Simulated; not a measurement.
# H8V2Pb2, a composed functional: a self-consistent calculation at fixed positions

Program: an electronic-structure code (development build), plane waves with its own PAW datasets. The cell is a known structure type with other elements put in, at an estimated volume. It was generated, and needn't be a real material.

## Input

Lengths are in Å, energies in eV and positions fractional. Keys for the starting density, mixing and convergence are left out.

```yaml
crystal:
  lattice:
    - [-3.50429917, 3.50429917, 3.08830171]
    - [3.50429917, -3.50429917, 3.08830171]
    - [3.50429917, 3.50429917, -3.08830171]
  atoms:
    - { symbol: H, position: [0.506, 0.321, 0.185] }
    - { symbol: H, position: [0.071, 0.386, 0.315] }
    - { symbol: H, position: [0.136, 0.321, 0.815] }
    - { symbol: H, position: [0.071, 0.756, 0.685] }
    - { symbol: H, position: [0.244, 0.929, 0.315] }
    - { symbol: H, position: [0.679, 0.494, 0.815] }
    - { symbol: H, position: [0.614, 0.929, 0.685] }
    - { symbol: H, position: [0.679, 0.864, 0.185] }
    - { symbol: V, position: [0.5, 0.5, 0.0] }
    - { symbol: V, position: [0.25, 0.75, 0.5] }
    - { symbol: Pb, position: [0.0, 0.0, 0.0] }
    - { symbol: Pb, position: [0.75, 0.25, 0.5] }
kpoints:
  mp_grid: { grid: [4, 4, 4], shift: [0.5, 0.5, 0.5] }
magnetization:
  spin_polarized: false
scf:
  occupations: { method: fermi_dirac }
  lower_state_search: "off"
hamiltonian:
  pseudopotentials: { kind: paw }
  xc: { exchange: slater, correlation: lyp }
basis:
  ecutwfc: 420
```

## Result

- Free energy: -28766.7971 eV per cell, -2397.2331 eV per atom (its zero depends on the PAW datasets)
- Energy extrapolated to zero smearing: -28766.6674 eV per cell
- Valence electrons: 62
- k-points at the start of the run: 11
- Spin: not polarised

Electrons near each atom are the smooth valence density's integral over a sphere (radii in Å: H 0.66, V 1.40, Pb 1.40). The spheres may overlap, only waves up to 11 Å⁻¹ are summed, and the values aren't ionic charges.

| Atom | Electrons |
|---|---|
| H 1 | 0.65 |
| H 2 | 0.65 |
| H 3 | 0.65 |
| H 4 | 0.65 |
| H 5 | 0.65 |
| H 6 | 0.65 |
| H 7 | 0.65 |
| H 8 | 0.65 |
| V 9 | 12.21 |
| V 10 | 12.21 |
| Pb 11 | 11.96 |
| Pb 12 | 11.96 |

Long-wave Fourier components of the smooth valence density, as its integral over the cell times exp(-iG·r), in electrons:

| h k l | d, Å | Re | Im |
|---|---|---|---|
| 1 0 0 | 4.634 | -0.24 | -0.24 |
| 0 1 0 | 4.634 | -0.24 | 0.24 |
| 0 1 -1 | 4.634 | -0.24 | -0.24 |
| 1 0 -1 | 4.634 | -0.24 | 0.24 |
| 1 -1 1 | 3.504 | 36.5 | 0.00 |
| 1 -1 -1 | 3.504 | 36.5 | 0.00 |
| 0 1 -2 | 2.795 | -2.05 | 2.05 |
| 1 0 1 | 2.795 | -2.05 | 2.05 |
| 0 1 1 | 2.795 | -2.05 | -2.05 |
| 1 0 -2 | 2.795 | -2.05 | -2.05 |
| 1 -2 0 | 2.795 | -2.05 | 2.05 |
| 1 -2 1 | 2.795 | -2.05 | -2.05 |
| 2 -1 0 | 2.795 | -2.05 | 2.05 |
| 2 -1 -1 | 2.795 | -2.05 | -2.05 |

This state isn't known to be the ground state.
